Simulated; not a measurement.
# CoV2O6, PBE: a self-consistent calculation at fixed positions

Program: an electronic-structure code (development build), plane waves with its own PAW datasets. The cell matches entry 2002322 of the Crystallography Open Database, at 1.025 times its volume per atom.

## Input

Lengths are in Å, energies in eV and positions fractional. Keys for the starting density, mixing and convergence are left out.

```yaml
crystal:
  lattice:
    - [0.0, 3.537456, 0.0]
    - [4.666861, -1.768728, 0.0]
    - [2.454256, 0.0, -6.214578]
  atoms:
    - { symbol: Co, position: [0.0, 0.0, 0.0] }
    - { symbol: V, position: [0.8148, 0.6126, 0.6554] }
    - { symbol: V, position: [0.2022, 0.3874, 0.3446] }
    - { symbol: O, position: [0.673, 0.308, 0.89] }
    - { symbol: O, position: [0.365, 0.692, 0.11] }
    - { symbol: O, position: [0.978, 0.93, 0.723] }
    - { symbol: O, position: [0.048, 0.07, 0.277] }
    - { symbol: O, position: [0.708, 0.384, 0.436] }
    - { symbol: O, position: [0.324, 0.616, 0.564] }
kpoints:
  mp_grid: { grid: [6, 4, 3], shift: [0.5, 0.5, 0.0] }
magnetization:
  spin_polarized: false
scf:
  occupations: { method: fermi_dirac }
  lower_state_search: "off"
hamiltonian:
  pseudopotentials: { kind: paw }
  xc: pbe
basis:
  ecutwfc: 420
```

## Result

- Free energy: -14357.4558 eV per cell, -1595.2729 eV per atom (its zero depends on the PAW datasets)
- Energy extrapolated to zero smearing: -14357.3577 eV per cell
- Valence electrons: 79
- k-points at the start of the run: 36
- Spin: not polarised

Electrons near each atom are the smooth valence density's integral over a sphere (radii in Å: Co 1.39, V 1.40, O 0.95). The spheres may overlap, only waves up to 11 Å⁻¹ are summed, and the values aren't ionic charges.

| Atom | Electrons |
|---|---|
| Co 1 | 16.35 |
| V 2 | 14.18 |
| V 3 | 14.18 |
| O 4 | 5.66 |
| O 5 | 5.66 |
| O 6 | 5.67 |
| O 7 | 5.67 |
| O 8 | 5.76 |
| O 9 | 5.76 |

Long-wave Fourier components of the smooth valence density, as its integral over the cell times exp(-iG·r), in electrons:

| h k l | d, Å | Re | Im |
|---|---|---|---|
| 0 0 1 | 6.215 | -0.74 | 0.00 |
| 0 1 1 | 4.396 | 13.9 | 0.00 |
| 0 1 0 | 4.341 | -2.95 | 0.00 |
| 1 -1 0 | 3.276 | 19.4 | -0.08 |
| 1 0 0 | 3.276 | 19.4 | -0.08 |
| 0 1 2 | 3.128 | 28.4 | 0.00 |
| 0 0 2 | 3.107 | 5.76 | 0.00 |
| 1 0 1 | 3.079 | -9.21 | 1.54 |
| 1 -1 -1 | 3.079 | -9.21 | 1.54 |
| 0 1 -1 | 3.069 | 31.6 | 0.00 |
| 1 0 -1 | 2.745 | 21.8 | -0.58 |
| 1 -1 1 | 2.745 | 21.8 | -0.58 |
| 1 0 2 | 2.429 | 1.18 | 1.52 |
| 1 -1 -2 | 2.429 | 1.18 | 1.52 |

This state isn't known to be the ground state.
